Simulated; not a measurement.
# ZnLi3Pd4, LDA: a self-consistent calculation at fixed positions

Program: an electronic-structure code (development build), plane waves with its own PAW datasets. The cell is a crystal's, with a point defect. It was generated, and needn't be a real material.

## Input

Lengths are in Å, energies in eV and positions fractional. Keys for the starting density, mixing and convergence are left out.

```yaml
crystal:
  lattice:
    - [6.272108, 3.089605, -0.001771]
    - [0.000858, 6.177495, -0.00809]
    - [0.001137, -0.004045, 3.048593]
  atoms:
    - { symbol: Zn, position: [0.01098, 0.006959, 0.001431] }
    - { symbol: Li, position: [0.052086, 0.464771, 0.001309] }
    - { symbol: Li, position: [0.502218, 0.261375, 0.951469] }
    - { symbol: Li, position: [0.534675, 0.75194, 0.923756] }
    - { symbol: Pd, position: [0.235027, 0.161895, 0.405366] }
    - { symbol: Pd, position: [0.258653, 0.603824, 0.397751] }
    - { symbol: Pd, position: [0.794764, 0.384352, 0.357792] }
    - { symbol: Pd, position: [0.781347, 0.907796, 0.424505] }
kpoints:
  mp_grid: { grid: [3, 3, 6], shift: [0.0, 0.0, 0.5] }
magnetization:
  spin_polarized: false
scf:
  occupations: { method: fermi_dirac }
  lower_state_search: "off"
hamiltonian:
  pseudopotentials: { kind: paw }
  xc: lda
basis:
  ecutwfc: 420
```

## Result

- Free energy: -31231.5011 eV per cell, -3903.9376 eV per atom (its zero depends on the PAW datasets)
- Energy extrapolated to zero smearing: -31231.4654 eV per cell
- Valence electrons: 93
- k-points at the start of the run: 27
- Spin: not polarised

Electrons near each atom are the smooth valence density's integral over a sphere (radii in Å: Zn 1.40, Li 1.40, Pd 1.40). The spheres may overlap, only waves up to 11 Å⁻¹ are summed, and the values aren't ionic charges.

| Atom | Electrons |
|---|---|
| Zn 1 | 11.64 |
| Li 2 | 3.72 |
| Li 3 | 3.03 |
| Li 4 | 2.79 |
| Pd 5 | 17.31 |
| Pd 6 | 17.22 |
| Pd 7 | 17.25 |
| Pd 8 | 17.24 |

Long-wave Fourier components of the smooth valence density, as its integral over the cell times exp(-iG·r), in electrons:

| h k l | d, Å | Re | Im |
|---|---|---|---|
| 1 0 0 | 6.272 | 16.5 | -1.85 |
| 1 1 0 | 5.543 | 6.26 | 2.04 |
| 0 1 0 | 5.541 | 5.15 | -6.72 |
| 2 1 0 | 3.463 | 8.39 | -0.63 |
| 1 -1 0 | 3.462 | 10.3 | 8.08 |
| 2 0 0 | 3.136 | -31.4 | 6.89 |
| 1 2 0 | 3.089 | -29.4 | 11.4 |
| 0 0 1 | 3.049 | -23.1 | -27.0 |
| 2 2 0 | 2.771 | -7.24 | 4.18 |
| 0 2 0 | 2.771 | 9.72 | 0.92 |
| 1 0 1 | 2.743 | 2.54 | -4.12 |
| 1 0 -1 | 2.741 | 2.07 | 5.82 |
| 0 1 -1 | 2.674 | 9.57 | -3.23 |
| 1 1 -1 | 2.674 | 9.42 | -3.11 |

This state isn't known to be the ground state.
